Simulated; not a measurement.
# N3Bi3Ca9, revPBE: a self-consistent calculation at fixed positions

Program: an electronic-structure code (development build), plane waves with its own PAW datasets. The cell is a slab in vacuum. It was generated, and needn't be a real material.

## Input

Lengths are in Å, energies in eV and positions fractional. Keys for the starting density, mixing and convergence are left out.

```yaml
crystal:
  lattice:
    - [4.925976, 0.0, 0.0]
    - [0.02126, 4.900127, 0.0]
    - [0.0, 0.0, 23.407358]
  atoms:
    - { symbol: "N", position: [0.496889, 0.51196, 0.048103] }
    - { symbol: "N", position: [0.545835, 0.485968, 0.268207] }
    - { symbol: "N", position: [0.5355, 0.477079, 0.478061] }
    - { symbol: Bi, position: [0.019774, 0.995373, 0.159344] }
    - { symbol: Bi, position: [0.05253, 0.984285, 0.37232] }
    - { symbol: Bi, position: [0.080554, 0.98119, 0.585854] }
    - { symbol: Ca, position: [0.019638, 0.511851, 0.054547] }
    - { symbol: Ca, position: [0.035873, 0.502209, 0.265195] }
    - { symbol: Ca, position: [0.051555, 0.477975, 0.470963] }
    - { symbol: Ca, position: [0.516079, 0.998601, 0.049816] }
    - { symbol: Ca, position: [0.520309, 0.988333, 0.261069] }
    - { symbol: Ca, position: [0.548614, 0.015003, 0.475414] }
    - { symbol: Ca, position: [0.521826, 0.497474, 0.157471] }
    - { symbol: Ca, position: [0.541599, 0.486663, 0.37304] }
    - { symbol: Ca, position: [0.552868, 0.478025, 0.583128] }
kpoints:
  mp_grid: { grid: [4, 4, 1], shift: [0.5, 0.0, 0.0] }
magnetization:
  spin_polarized: false
scf:
  occupations: { method: fermi_dirac }
  lower_state_search: "off"
hamiltonian:
  pseudopotentials: { kind: paw }
  xc: revpbe
basis:
  ecutwfc: 420
```

## Result

- Free energy: -54769.9376 eV per cell, -3651.3292 eV per atom (its zero depends on the PAW datasets)
- Energy extrapolated to zero smearing: -54769.8683 eV per cell
- Valence electrons: 150
- k-points at the start of the run: 8
- Spin: not polarised

Electrons near each atom are the smooth valence density's integral over a sphere (radii in Å: N 1.02, Bi 1.40, Ca 1.40). The spheres may overlap, only waves up to 11 Å⁻¹ are summed, and the values aren't ionic charges.

| Atom | Electrons |
|---|---|
| N 1 | 4.65 |
| N 2 | 4.71 |
| N 3 | 4.74 |
| Bi 4 | 12.99 |
| Bi 5 | 13.00 |
| Bi 6 | 12.89 |
| Ca 7 | 8.50 |
| Ca 8 | 8.51 |
| Ca 9 | 8.52 |
| Ca 10 | 8.48 |
| Ca 11 | 8.51 |
| Ca 12 | 8.57 |
| Ca 13 | 8.47 |
| Ca 14 | 8.52 |
| Ca 15 | 8.39 |

Long-wave Fourier components of the smooth valence density, as its integral over the cell times exp(-iG·r), in electrons:

| h k l | d, Å | Re | Im |
|---|---|---|---|
| 0 0 1 | 23.407 | -28.3 | -62.3 |
| 0 0 2 | 11.704 | 19.3 | -21.3 |
| 0 0 3 | 7.803 | -6.27 | -3.54 |
| 0 0 4 | 5.852 | -2.88 | -18.5 |
| 1 0 0 | 4.926 | -3.20 | -4.23 |
| 0 1 0 | 4.900 | -1.76 | -0.13 |
| 1 0 1 | 4.820 | -2.11 | 4.44 |
| 1 0 -1 | 4.820 | -3.28 | 0.64 |
| 0 1 1 | 4.796 | -2.84 | 5.84 |
| 0 1 -1 | 4.796 | -3.90 | -0.20 |
| 0 0 5 | 4.681 | 11.0 | -9.94 |
| 1 0 2 | 4.540 | -6.73 | -2.86 |
| 1 0 -2 | 4.540 | -3.19 | 0.92 |
| 0 1 2 | 4.520 | -2.38 | -5.06 |

This state isn't known to be the ground state.
